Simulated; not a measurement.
# Au3N3B, PBEsol: a self-consistent calculation at fixed positions

Program: an electronic-structure code (development build), plane waves with its own PAW datasets. The cell is a known structure type with other elements put in, at an estimated volume. It was generated, and needn't be a real material.

## Input

Lengths are in Å, energies in eV and positions fractional. Keys for the starting density, mixing and convergence are left out.

```yaml
crystal:
  lattice:
    - [3.159083, 0.0, 0.0]
    - [0.0, 3.20024, 0.0]
    - [0.0, 0.0, 7.864262]
  atoms:
    - { symbol: Au, position: [0.0, 0.0, 0.0] }
    - { symbol: Au, position: [0.5, 0.5, 0.267] }
    - { symbol: Au, position: [0.5, 0.5, 0.733] }
    - { symbol: "N", position: [0.5, 0.5, 0.0] }
    - { symbol: "N", position: [0.0, 0.0, 0.3263] }
    - { symbol: "N", position: [0.0, 0.0, 0.6737] }
    - { symbol: B, position: [0.0, 0.0, 0.5] }
kpoints:
  mp_grid: { grid: [6, 6, 3], shift: [0.0, 0.0, 0.5] }
magnetization:
  spin_polarized: false
scf:
  occupations: { method: fermi_dirac, width: 0.1241 }
  lower_state_search: "off"
hamiltonian:
  pseudopotentials: { kind: paw }
  xc: pbesol
basis:
  ecutwfc: 420
```

## Result

- Free energy: -40301.1540 eV per cell, -5757.3077 eV per atom (its zero depends on the PAW datasets)
- Energy extrapolated to zero smearing: -40301.0733 eV per cell
- Valence electrons: 75
- k-points at the start of the run: 32
- Spin: not polarised

Electrons near each atom are the smooth valence density's integral over a sphere (radii in Å: Au 1.40, N 1.02, B 1.15). The spheres may overlap, only waves up to 11 Å⁻¹ are summed, and the values aren't ionic charges.

| Atom | Electrons |
|---|---|
| Au 1 | 17.99 |
| Au 2 | 17.98 |
| Au 3 | 17.98 |
| N 4 | 4.82 |
| N 5 | 5.05 |
| N 6 | 5.05 |
| B 7 | 4.20 |

Long-wave Fourier components of the smooth valence density, as its integral over the cell times exp(-iG·r), in electrons:

| h k l | d, Å | Re | Im |
|---|---|---|---|
| 0 0 1 | 7.864 | 11.6 | 0.00 |
| 0 0 2 | 3.932 | -12.3 | 0.00 |
| 0 1 0 | 3.200 | -7.25 | 0.00 |
| 1 0 0 | 3.159 | -7.19 | 0.00 |
| 0 1 1 | 2.964 | 6.45 | 0.00 |
| 0 1 -1 | 2.964 | 6.45 | 0.00 |
| 1 0 1 | 2.931 | 6.40 | 0.00 |
| 1 0 -1 | 2.931 | 6.40 | 0.00 |
| 0 0 3 | 2.621 | 24.5 | 0.00 |
| 0 1 2 | 2.482 | 23.4 | 0.00 |
| 0 1 -2 | 2.482 | 23.4 | 0.00 |
| 1 0 2 | 2.463 | 23.2 | 0.00 |
| 1 0 -2 | 2.463 | 23.2 | 0.00 |
| 1 1 0 | 2.248 | 33.6 | 0.00 |

This state isn't known to be the ground state.
